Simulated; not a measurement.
# Cl6Cs2Nb2, BLYP with spin-orbit coupling: a self-consistent calculation at fixed positions

Program: an electronic-structure code (development build), plane waves with its own PAW datasets. The cell is a known structure type with other elements put in, at an estimated volume. It was generated, and needn't be a real material.

## Input

Lengths are in Å, energies in eV and positions fractional. Keys for the starting density, mixing and convergence are left out.

```yaml
crystal:
  lattice:
    - [3.671237, 6.358767, 0.0]
    - [-3.671237, 6.358767, 0.0]
    - [0.0, 0.0, 6.125501]
  atoms:
    - { symbol: Cl, position: [0.1571, 0.1571, 0.25] }
    - { symbol: Cl, position: [0.8429, 0.3142, 0.75] }
    - { symbol: Cl, position: [0.6858, 0.1571, 0.25] }
    - { symbol: Cl, position: [0.8429, 0.8429, 0.75] }
    - { symbol: Cl, position: [0.1571, 0.6858, 0.25] }
    - { symbol: Cl, position: [0.3142, 0.8429, 0.75] }
    - { symbol: Cs, position: [0.6667, 0.6666, 0.25] }
    - { symbol: Cs, position: [0.3334, 0.3333, 0.75] }
    - { symbol: Nb, position: [0.0, 0.0, 0.0] }
    - { symbol: Nb, position: [0.0, 0.0, 0.5] }
kpoints:
  mp_grid: { grid: [3, 3, 3], shift: [0.0, 0.0, 0.5] }
magnetization:
  noncollinear: true
  spin_orbit: true
scf:
  occupations: { method: fermi_dirac }
hamiltonian:
  pseudopotentials: { kind: paw_fr }
  xc: blyp
basis:
  ecutwfc: 420
```

## Result

- Free energy: -27040.1484 eV per cell, -2704.0148 eV per atom (its zero depends on the PAW datasets)
- Energy extrapolated to zero smearing: -27039.8882 eV per cell
- Valence electrons: 86
- k-points at the start of the run: 8
- Spin: spinor wavefunctions, with every site's spin moment under 0.01 μB

Electrons near each atom are the smooth valence density's integral over a sphere (radii in Å: Cl 1.28, Cs 1.40, Nb 1.40). The spheres may overlap, only waves up to 11 Å⁻¹ are summed, and the values aren't ionic charges.

| Atom | Electrons |
|---|---|
| Cl 1 | 6.31 |
| Cl 2 | 6.31 |
| Cl 3 | 6.31 |
| Cl 4 | 6.31 |
| Cl 5 | 6.31 |
| Cl 6 | 6.31 |
| Cs 7 | 6.67 |
| Cs 8 | 6.67 |
| Nb 9 | 11.43 |
| Nb 10 | 11.43 |

Long-wave Fourier components of the smooth valence density, as its integral over the cell times exp(-iG·r), in electrons:

| h k l | d, Å | Re | Im |
|---|---|---|---|
| 0 1 0 | 6.359 | 23.8 | 0.00 |
| 1 0 0 | 6.359 | 23.8 | 0.00 |
| 1 1 0 | 6.359 | 23.8 | 0.00 |
| 0 1 1 | 4.412 | 1.23 | 0.00 |
| 0 1 -1 | 4.412 | -1.23 | 0.00 |
| 1 0 1 | 4.412 | 1.23 | 0.00 |
| 1 0 -1 | 4.412 | -1.23 | 0.00 |
| 1 1 1 | 4.412 | -1.23 | 0.00 |
| 1 1 -1 | 4.412 | 1.23 | 0.00 |
| 1 -1 0 | 3.671 | 16.2 | -0.01 |
| 1 2 0 | 3.671 | 16.2 | 0.00 |
| 2 1 0 | 3.671 | 16.2 | 0.00 |
| 0 2 0 | 3.179 | -0.03 | 0.00 |
| 2 0 0 | 3.179 | -0.03 | 0.00 |

A later search on this cell and these settings reached a state 91 meV per atom lower, so the state above isn't the ground state.
